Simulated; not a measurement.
# K2Sn2Sb2, revPBE: a self-consistent calculation at fixed positions

Program: an electronic-structure code (development build), plane waves with its own PAW datasets. The cell is strained, with displaced atoms. It was generated, and needn't be a real material.

## Input

Lengths are in Å, energies in eV and positions fractional. Keys for the starting density, mixing and convergence are left out.

```yaml
crystal:
  lattice:
    - [2.204749, 3.730344, 0.046305]
    - [-2.241317, 3.751457, 0.010888]
    - [0.106992, 0.099752, 13.49123]
  atoms:
    - { symbol: K, position: [0.359956, 0.303079, 0.685396] }
    - { symbol: K, position: [0.746802, 0.547462, 0.22414] }
    - { symbol: Sn, position: [0.965691, 0.973906, 0.986596] }
    - { symbol: Sn, position: [0.075783, 0.927295, 0.491333] }
    - { symbol: Sb, position: [0.317261, 0.334146, 0.387039] }
    - { symbol: Sb, position: [0.652365, 0.716562, 0.871001] }
kpoints:
  mp_grid: { grid: [5, 5, 2], shift: [0.5, 0.5, 0.5] }
magnetization:
  spin_polarized: false
scf:
  occupations: { method: methfessel_paxton, width: 0.0115 }
  lower_state_search: "off"
hamiltonian:
  pseudopotentials: { kind: paw }
  xc: revpbe
basis:
  ecutwfc: 420
```

## Result

- Free energy: -28124.8003 eV per cell, -4687.4667 eV per atom (its zero depends on the PAW datasets)
- Energy extrapolated to zero smearing: -28124.8002 eV per cell
- Valence electrons: 76
- k-points at the start of the run: 25
- Spin: not polarised

Electrons near each atom are the smooth valence density's integral over a sphere (radii in Å: K 1.40, Sn 1.40, Sb 1.40). The spheres may overlap, only waves up to 11 Å⁻¹ are summed, and the values aren't ionic charges.

| Atom | Electrons |
|---|---|
| K 1 | 7.84 |
| K 2 | 7.86 |
| Sn 3 | 12.18 |
| Sn 4 | 12.25 |
| Sb 5 | 13.23 |
| Sb 6 | 13.14 |

Long-wave Fourier components of the smooth valence density, as its integral over the cell times exp(-iG·r), in electrons:

| h k l | d, Å | Re | Im |
|---|---|---|---|
| 0 0 1 | 13.489 | -3.01 | 0.91 |
| 0 0 2 | 6.744 | 13.2 | 21.9 |
| 0 0 3 | 4.496 | 0.30 | 2.19 |
| 0 1 0 | 3.838 | 3.12 | 3.08 |
| 1 0 0 | 3.805 | 3.79 | -1.97 |
| 1 1 0 | 3.740 | 0.67 | 3.60 |
| 0 1 -1 | 3.698 | 9.49 | 7.67 |
| 0 1 1 | 3.686 | -3.19 | 19.6 |
| 1 0 1 | 3.683 | -1.32 | 17.6 |
| 1 0 -1 | 3.642 | 4.07 | 26.5 |
| 1 1 1 | 3.619 | 0.50 | -13.0 |
| 1 1 -1 | 3.591 | -0.56 | -8.62 |
| 0 0 4 | 3.372 | 2.26 | 15.4 |
| 1 0 2 | 3.345 | 18.3 | -10.9 |

This state isn't known to be the ground state.
